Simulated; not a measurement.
# VNaO2, HSE06: a self-consistent calculation at fixed positions

Program: an electronic-structure code (development build), plane waves with its own PAW datasets. The cell is a known structure type with other elements put in, at an estimated volume. It was generated, and needn't be a real material.

## Input

Lengths are in Å, energies in eV and positions fractional. Keys for the starting density, mixing and convergence are left out.

```yaml
crystal:
  lattice:
    - [1.498588, 2.59563, 0.0]
    - [-1.498588, 2.59563, 0.0]
    - [0.0, -1.730417, 5.458975]
  atoms:
    - { symbol: V, position: [0.5, 0.5, 0.5], spin: 2.0 }
    - { symbol: Na, position: [0.0, 0.0, 0.0] }
    - { symbol: O, position: [0.235, 0.235, 0.705] }
    - { symbol: O, position: [0.765, 0.765, 0.295] }
kpoints:
  mp_grid: { grid: [7, 7, 4], shift: [0, 0, 0] }
magnetization:
  spin_polarized: true
scf:
  occupations: { method: fermi_dirac }
hamiltonian:
  pseudopotentials: { kind: paw }
  xc: hse06
basis:
  ecutwfc: 420
```

## Result

- Free energy: -5536.4113 eV per cell, -1384.1028 eV per atom (its zero depends on the PAW datasets)
- Energy extrapolated to zero smearing: -5536.4113 eV per cell
- Valence electrons: 34
- k-points at the start of the run: 60
- Spin: collinear
- Total spin moment of the cell: about 2.0 μB

Electrons near each atom are the smooth valence density's integral over a sphere (radii in Å: V 1.40, Na 1.40, O 0.95). The spheres may overlap, only waves up to 11 Å⁻¹ are summed, and the values aren't ionic charges. The spin moments are the program's own, from other spheres that don't overlap.

| Atom | Electrons | Spin moment, μB |
|---|---|---|
| V 1 | 12.57 | 1.58 |
| Na 2 | 8.52 | 0.00 |
| O 3 | 5.77 | 0.02 |
| O 4 | 5.77 | 0.02 |

Long-wave Fourier components of the smooth valence density, as its integral over the cell times exp(-iG·r), in electrons:

| h k l | d, Å | Re | Im |
|---|---|---|---|
| 0 0 1 | 5.459 | -6.14 | 0.00 |
| 0 0 2 | 2.729 | 6.91 | 0.00 |
| 0 1 0 | 2.564 | -0.26 | 0.00 |
| 1 0 0 | 2.564 | -0.26 | 0.00 |
| 1 1 -1 | 2.564 | -0.26 | 0.00 |
| 0 1 -1 | 2.474 | 5.49 | 0.00 |
| 1 0 -1 | 2.474 | 5.49 | 0.00 |
| 1 1 0 | 2.474 | 5.49 | 0.00 |
| 0 1 1 | 2.192 | 18.4 | 0.00 |
| 1 0 1 | 2.192 | 18.4 | 0.00 |
| 1 1 -2 | 2.192 | 18.4 | 0.00 |
| 1 1 1 | 2.034 | 2.32 | 0.00 |
| 0 1 -2 | 2.034 | 2.32 | 0.00 |
| 1 0 -2 | 2.034 | 2.32 | 0.00 |

This state isn't known to be the ground state. A hybrid can settle in a wrong state on a partly filled d or f shell, so these values are doubtful.
